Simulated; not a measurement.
# H2Co, a composed functional: a self-consistent calculation at fixed positions

Program: an electronic-structure code (development build), plane waves with its own PAW datasets. The cell is a known structure type with other elements put in, then strained and with its atoms displaced. It was generated, and needn't be a real material.

## Input

Lengths are in Å, energies in eV and positions fractional. Keys for the starting density, mixing and convergence are left out.

```yaml
crystal:
  lattice:
    - [0.039979, 2.568328, 2.569006]
    - [2.640666, 0.026423, 2.582561]
    - [2.666446, 2.607664, 0.000643]
  atoms:
    - { symbol: H, position: [0.161598, 0.325726, 0.215128] }
    - { symbol: H, position: [0.795885, 0.754794, 0.699421] }
    - { symbol: Co, position: [0.95672, 0.018098, 0.992726], spin: 3.0 }
kpoints:
  mp_grid: { grid: [4, 4, 4], shift: [0, 0, 0] }
magnetization:
  spin_polarized: true
scf:
  occupations: { method: fermi_dirac }
hamiltonian:
  pseudopotentials: { kind: paw }
  xc:
    exchange: pbe
    correlation: pbe
    exx: { coeff: 0.219, omega: 0.247 }
basis:
  ecutwfc: 420
```

## Result

The hybrid ran on the mesh above. Its free energy and density were then corrected to a 6×6×6 mesh, by adding the change that a PBE run showed between the two meshes.

- Free energy: -5154.0542 eV per cell, -1718.0181 eV per atom (its zero depends on the PAW datasets)
- Valence electrons: 19
- k-points at the start of the run: 36
- Spin: collinear
- Total spin moment of the cell: about 2.6 μB

Electrons near each atom are the smooth valence density's integral over a sphere (radii in Å: H 0.66, Co 1.39). The spheres may overlap, only waves up to 11 Å⁻¹ are summed, and the values aren't ionic charges. The spin moments are the program's own, from other spheres that don't overlap.

| Atom | Electrons | Spin moment, μB |
|---|---|---|
| H 1 | 0.58 | 0.06 |
| H 2 | 0.58 | 0.06 |
| Co 3 | 15.62 | 2.51 |

Long-wave Fourier components of the smooth valence density, as its integral over the cell times exp(-iG·r), in electrons:

| h k l | d, Å | Re | Im |
|---|---|---|---|
| 1 1 1 | 3.021 | 12.0 | 2.49 |
| 0 0 1 | 3.020 | 12.3 | 0.53 |
| 0 1 0 | 2.981 | 11.9 | -1.30 |
| 1 0 0 | 2.960 | 12.4 | 3.39 |
| 0 1 1 | 2.633 | 10.4 | -0.81 |
| 1 1 0 | 2.575 | 10.1 | 1.99 |
| 1 0 1 | 2.574 | 9.83 | 3.11 |
| 1 1 2 | 1.864 | 9.45 | 2.54 |
| 1 2 1 | 1.846 | 9.64 | 0.73 |
| 1 0 -1 | 1.836 | 9.36 | 1.92 |
| 0 1 -1 | 1.825 | 9.36 | -1.76 |
| 1 -1 0 | 1.818 | 8.72 | 3.55 |
| 2 1 1 | 1.816 | 8.45 | 4.22 |
| 1 2 2 | 1.594 | 7.64 | 1.04 |

This state isn't known to be the ground state.
